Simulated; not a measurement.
# La2Mg3Tl3, a composed functional: a self-consistent calculation at fixed positions

Program: an electronic-structure code (development build), plane waves with its own PAW datasets. The cell is a crystal's, with a point defect. It was generated, and needn't be a real material.

## Input

Lengths are in Å, energies in eV and positions fractional. Keys for the starting density, mixing and convergence are left out.

```yaml
crystal:
  lattice:
    - [7.773078, -0.018421, -0.017234]
    - [-3.902492, 6.735146, 0.0097]
    - [-0.01054, 0.000765, 4.75064]
  atoms:
    - { symbol: La, position: [0.422527, 0.000446, 0.006887] }
    - { symbol: La, position: [0.005401, 0.43116, 0.015592] }
    - { symbol: Mg, position: [0.751822, 0.998507, 0.504789] }
    - { symbol: Mg, position: [0.244484, 0.251867, 0.48367] }
    - { symbol: Mg, position: [0.99802, 0.755726, 0.492668] }
    - { symbol: Tl, position: [0.011559, 0.01735, 0.001906] }
    - { symbol: Tl, position: [0.658478, 0.332647, 0.499306] }
    - { symbol: Tl, position: [0.330272, 0.671019, 0.494221] }
kpoints:
  mp_grid: { grid: [3, 3, 4], shift: [0.5, 0.0, 0.5] }
magnetization:
  spin_polarized: false
scf:
  occupations: { method: fermi_dirac, width: 0.0144 }
  lower_state_search: "off"
hamiltonian:
  pseudopotentials: { kind: paw }
  xc: { exchange: rpbe, correlation: lda }
basis:
  ecutwfc: 420
```

## Result

- Free energy: -53131.5766 eV per cell, -6641.4471 eV per atom (its zero depends on the PAW datasets)
- Energy extrapolated to zero smearing: -53131.5746 eV per cell
- Valence electrons: 91
- k-points at the start of the run: 18
- Spin: not polarised

Electrons near each atom are the smooth valence density's integral over a sphere (radii in Å: La 1.40, Mg 1.40, Tl 1.40). The spheres may overlap, only waves up to 11 Å⁻¹ are summed, and the values aren't ionic charges.

| Atom | Electrons |
|---|---|
| La 1 | 8.25 |
| La 2 | 8.24 |
| Mg 3 | 8.87 |
| Mg 4 | 8.87 |
| Mg 5 | 8.87 |
| Tl 6 | 11.45 |
| Tl 7 | 11.44 |
| Tl 8 | 11.47 |

Long-wave Fourier components of the smooth valence density, as its integral over the cell times exp(-iG·r), in electrons:

| h k l | d, Å | Re | Im |
|---|---|---|---|
| 1 -1 0 | 6.744 | -5.69 | 0.14 |
| 0 1 0 | 6.726 | 10.3 | -4.67 |
| 1 0 0 | 6.716 | 10.2 | -5.46 |
| 0 0 1 | 4.751 | -21.1 | -2.53 |
| 1 -2 0 | 3.892 | 16.6 | 10.1 |
| 1 -1 -1 | 3.891 | -0.65 | 0.23 |
| 2 -1 0 | 3.886 | 17.6 | -6.78 |
| 1 0 -1 | 3.885 | 11.6 | -2.61 |
| 0 1 1 | 3.881 | 9.31 | -2.95 |
| 0 1 -1 | 3.880 | 10.2 | -4.07 |
| 1 -1 1 | 3.877 | -1.02 | 0.23 |
| 1 1 0 | 3.876 | 8.19 | 9.44 |
| 1 0 1 | 3.872 | 8.72 | -3.94 |
| 2 -2 0 | 3.372 | -1.86 | 0.23 |

This state isn't known to be the ground state.
